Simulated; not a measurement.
# PaO2, PBE with spin-orbit coupling: a self-consistent calculation at fixed positions

Program: an electronic-structure code (development build), plane waves with its own PAW datasets. The cell is strained, with displaced atoms. It was generated, and needn't be a real material.

## Input

Lengths are in Å, energies in eV and positions fractional. Keys for the starting density, mixing and convergence are left out.

```yaml
crystal:
  lattice:
    - [-0.107058, 2.705748, 2.804044]
    - [2.80907, -0.118474, 2.815461]
    - [2.70599, 2.614084, -0.015394]
  atoms:
    - { symbol: Pa, position: [0.02908, 0.985895, 0.980841] }
    - { symbol: O, position: [0.241613, 0.289232, 0.213415] }
    - { symbol: O, position: [0.753666, 0.749211, 0.757632] }
kpoints:
  mp_grid: { grid: [6, 5, 6], shift: [0.5, 0.5, 0.5] }
magnetization:
  noncollinear: true
  spin_orbit: true
scf:
  occupations: { method: gaussian, width: 0.019 }
hamiltonian:
  pseudopotentials: { kind: paw_fr }
  xc: pbe
basis:
  ecutwfc: 420
```

## Result

- Free energy: -14867.1262 eV per cell, -4955.7087 eV per atom (its zero depends on the PAW datasets)
- Energy extrapolated to zero smearing: -14867.1257 eV per cell
- Valence electrons: 25
- k-points at the start of the run: 90
- Spin: spinor wavefunctions, with every site's spin moment under 0.01 μB

Electrons near each atom are the smooth valence density's integral over a sphere (radii in Å: Pa 1.40, O 0.95). The spheres may overlap, only waves up to 11 Å⁻¹ are summed, and the values aren't ionic charges.

| Atom | Electrons |
|---|---|
| Pa 1 | 9.72 |
| O 2 | 5.72 |
| O 3 | 5.72 |

Long-wave Fourier components of the smooth valence density, as the integral over the cell of the density times exp(-iG·r), in electrons:

| h k l | d, Å | Re | Im |
|---|---|---|---|
| 0 1 0 | 3.302 | 4.35 | 0.64 |
| 1 0 0 | 3.283 | 5.78 | -1.00 |
| 0 0 1 | 3.139 | 6.38 | 0.73 |
| 1 1 1 | 3.116 | 4.60 | 0.14 |
| 1 1 0 | 2.817 | -4.35 | 0.51 |
| 0 1 1 | 2.805 | -4.51 | 1.15 |
| 1 0 1 | 2.713 | -4.28 | -1.13 |
| 1 -1 0 | 2.029 | 7.85 | 0.34 |
| 1 0 -1 | 1.990 | 7.61 | -0.96 |
| 1 2 1 | 1.986 | 7.62 | -0.63 |
| 0 1 -1 | 1.964 | 7.21 | -1.26 |
| 2 1 1 | 1.945 | 7.35 | -0.25 |
| 1 1 2 | 1.880 | 6.75 | 0.61 |
| 0 2 1 | 1.725 | 1.37 | 0.17 |

This state isn't known to be the ground state.
